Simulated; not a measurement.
# Fe2O6Y2, r2SCAN: a self-consistent calculation at fixed positions

Program: an electronic-structure code (development build), plane waves with its own PAW datasets. The cell is a known structure type with other elements put in, at an estimated volume. It was generated, and needn't be a real material.

## Input

Lengths are in Å, energies in eV and positions fractional. Keys for the starting density, mixing and convergence are left out.

```yaml
crystal:
  lattice:
    - [0.0, 3.98751833, 3.98751833]
    - [3.98751833, 0.0, 3.98751833]
    - [3.98751833, 3.98751833, 0.0]
  atoms:
    - { symbol: Fe, position: [0.0, 0.0, 0.0], spin: 5.0 }
    - { symbol: Fe, position: [0.5, 0.5, 0.5], spin: 5.0 }
    - { symbol: O, position: [0.75, 0.25, 0.25] }
    - { symbol: O, position: [0.25, 0.75, 0.75] }
    - { symbol: O, position: [0.25, 0.75, 0.25] }
    - { symbol: O, position: [0.75, 0.25, 0.75] }
    - { symbol: O, position: [0.25, 0.25, 0.75] }
    - { symbol: O, position: [0.75, 0.75, 0.25] }
    - { symbol: "Y", position: [0.25, 0.25, 0.25] }
    - { symbol: "Y", position: [0.75, 0.75, 0.75] }
kpoints:
  mp_grid: { grid: [4, 4, 4], shift: [0.0, 0.0, 0.0] }
magnetization:
  spin_polarized: true
scf:
  occupations: { method: fermi_dirac }
hamiltonian:
  pseudopotentials: { kind: paw }
  xc: r2scan
basis:
  ecutwfc: 500
```

## Result

- Free energy: -20111.2736 eV per cell, -2011.1274 eV per atom (its zero depends on the PAW datasets)
- Energy extrapolated to zero smearing: -20111.2735 eV per cell
- Valence electrons: 90
- k-points at the start of the run: 36 (the crystal's symmetry wasn't imposed)
- Spin: collinear
- Total spin moment of the cell: about 0.0 μB

Electrons near each atom are the smooth valence density's integral over a sphere (radii in Å: Fe 1.40, O 0.95, Y 1.40). The spheres may overlap, only waves up to 11 Å⁻¹ are summed, and the values aren't ionic charges. The spin moments are the program's own, from other spheres that don't overlap.

| Atom | Electrons | Spin moment, μB |
|---|---|---|
| Fe 1 | 16.00 | -3.82 |
| Fe 2 | 16.00 | 3.82 |
| O 3 | 5.69 | 0.00 |
| O 4 | 5.69 | 0.00 |
| O 5 | 5.69 | 0.00 |
| O 6 | 5.69 | 0.00 |
| O 7 | 5.69 | 0.00 |
| O 8 | 5.69 | 0.00 |
| Y 9 | 8.43 | 0.00 |
| Y 10 | 8.43 | 0.00 |

Long-wave Fourier components of the smooth valence density, as the integral over the cell of the density times exp(-iG·r), in electrons:

| h k l | d, Å | Re | Im |
|---|---|---|---|
| 0 1 1 | 3.987 | 22.6 | 0.00 |
| 1 0 1 | 3.987 | 22.6 | 0.00 |
| 1 1 0 | 3.987 | 22.6 | 0.00 |
| 0 1 -1 | 2.820 | 22.4 | 0.00 |
| 1 0 -1 | 2.820 | 22.4 | 0.00 |
| 1 1 2 | 2.820 | 22.4 | 0.00 |
| 1 2 1 | 2.820 | 22.4 | 0.00 |
| 1 -1 0 | 2.820 | 22.4 | 0.00 |
| 2 1 1 | 2.820 | 22.4 | 0.00 |
| 0 0 2 | 2.302 | -10.2 | 0.00 |
| 0 2 0 | 2.302 | -10.2 | 0.00 |
| 2 0 0 | 2.302 | -10.2 | 0.00 |
| 2 2 2 | 2.302 | -10.2 | 0.00 |
| 0 2 2 | 1.994 | 40.3 | 0.00 |

This state isn't known to be the ground state.
